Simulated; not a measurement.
# Pr4Ge6Li4, PBE: a self-consistent calculation at fixed positions

Program: an electronic-structure code (development build), plane waves with its own PAW datasets. The cell is strained, with displaced atoms. It was generated, and needn't be a real material.

## Input

Lengths are in Å, energies in eV and positions fractional. Keys for the starting density, mixing and convergence are left out.

```yaml
crystal:
  lattice:
    - [4.443687, 0.053444, 0.122622]
    - [2.10924, -9.517866, 0.145666]
    - [-0.190736, 0.062276, -7.105685]
  atoms:
    - { symbol: Pr, position: [0.458155, 0.11711, 0.756168] }
    - { symbol: Pr, position: [0.528133, 0.88798, 0.27209] }
    - { symbol: Pr, position: [0.710126, 0.669454, 0.752568] }
    - { symbol: Pr, position: [0.354616, 0.32066, 0.219147] }
    - { symbol: Ge, position: [0.079207, 0.894045, 0.939019] }
    - { symbol: Ge, position: [0.990022, 0.117499, 0.451061] }
    - { symbol: Ge, position: [0.910106, 0.131889, 0.042191] }
    - { symbol: Ge, position: [0.05228, 0.866188, 0.564038] }
    - { symbol: Ge, position: [0.272048, 0.464296, 0.732553] }
    - { symbol: Ge, position: [0.680896, 0.590486, 0.21143] }
    - { symbol: Li, position: [0.171396, 0.642162, 0.462476] }
    - { symbol: Li, position: [0.858625, 0.41048, 0.931896] }
    - { symbol: Li, position: [0.775358, 0.346523, 0.551861] }
    - { symbol: Li, position: [0.192305, 0.619843, 0.06735] }
kpoints:
  mp_grid: { grid: [4, 2, 3], shift: [0.5, 0.5, 0.5] }
magnetization:
  spin_polarized: false
scf:
  occupations: { method: fermi_dirac }
  lower_state_search: "off"
hamiltonian:
  pseudopotentials: { kind: paw }
  xc: pbe
basis:
  ecutwfc: 420
```

## Result

- Free energy: -54331.8296 eV per cell, -3880.8450 eV per atom (its zero depends on the PAW datasets)
- Energy extrapolated to zero smearing: -54330.8939 eV per cell
- Valence electrons: 148
- k-points at the start of the run: 12
- Spin: not polarised

Electrons near each atom are the smooth valence density's integral over a sphere (radii in Å: Pr 1.40, Ge 1.40, Li 1.40). The spheres may overlap, only waves up to 11 Å⁻¹ are summed, and the values aren't ionic charges.

| Atom | Electrons |
|---|---|
| Pr 1 | 10.42 |
| Pr 2 | 10.40 |
| Pr 3 | 10.43 |
| Pr 4 | 10.38 |
| Ge 5 | 12.99 |
| Ge 6 | 12.96 |
| Ge 7 | 13.03 |
| Ge 8 | 13.05 |
| Ge 9 | 12.97 |
| Ge 10 | 12.93 |
| Li 11 | 3.01 |
| Li 12 | 2.94 |
| Li 13 | 2.84 |
| Li 14 | 3.02 |

Long-wave Fourier components of the smooth valence density, as its integral over the cell times exp(-iG·r), in electrons:

| h k l | d, Å | Re | Im |
|---|---|---|---|
| 0 1 0 | 9.541 | 13.2 | 3.33 |
| 0 0 1 | 7.097 | 2.88 | 3.46 |
| 0 1 -1 | 5.746 | 1.37 | -1.74 |
| 0 1 1 | 5.644 | -6.94 | -3.66 |
| 0 2 0 | 4.771 | 9.08 | -7.12 |
| 1 0 0 | 4.346 | 15.9 | -2.60 |
| 1 1 0 | 4.299 | 17.5 | -0.91 |
| 0 2 -1 | 3.994 | 7.24 | -10.0 |
| 0 2 1 | 3.926 | -2.03 | 2.73 |
| 1 0 -1 | 3.791 | -15.9 | -2.48 |
| 1 1 -1 | 3.774 | 21.1 | -2.48 |
| 1 -1 0 | 3.682 | 28.3 | -1.29 |
| 1 0 1 | 3.627 | 10.6 | 12.7 |
| 1 2 0 | 3.598 | 28.1 | -5.71 |

This state isn't known to be the ground state.
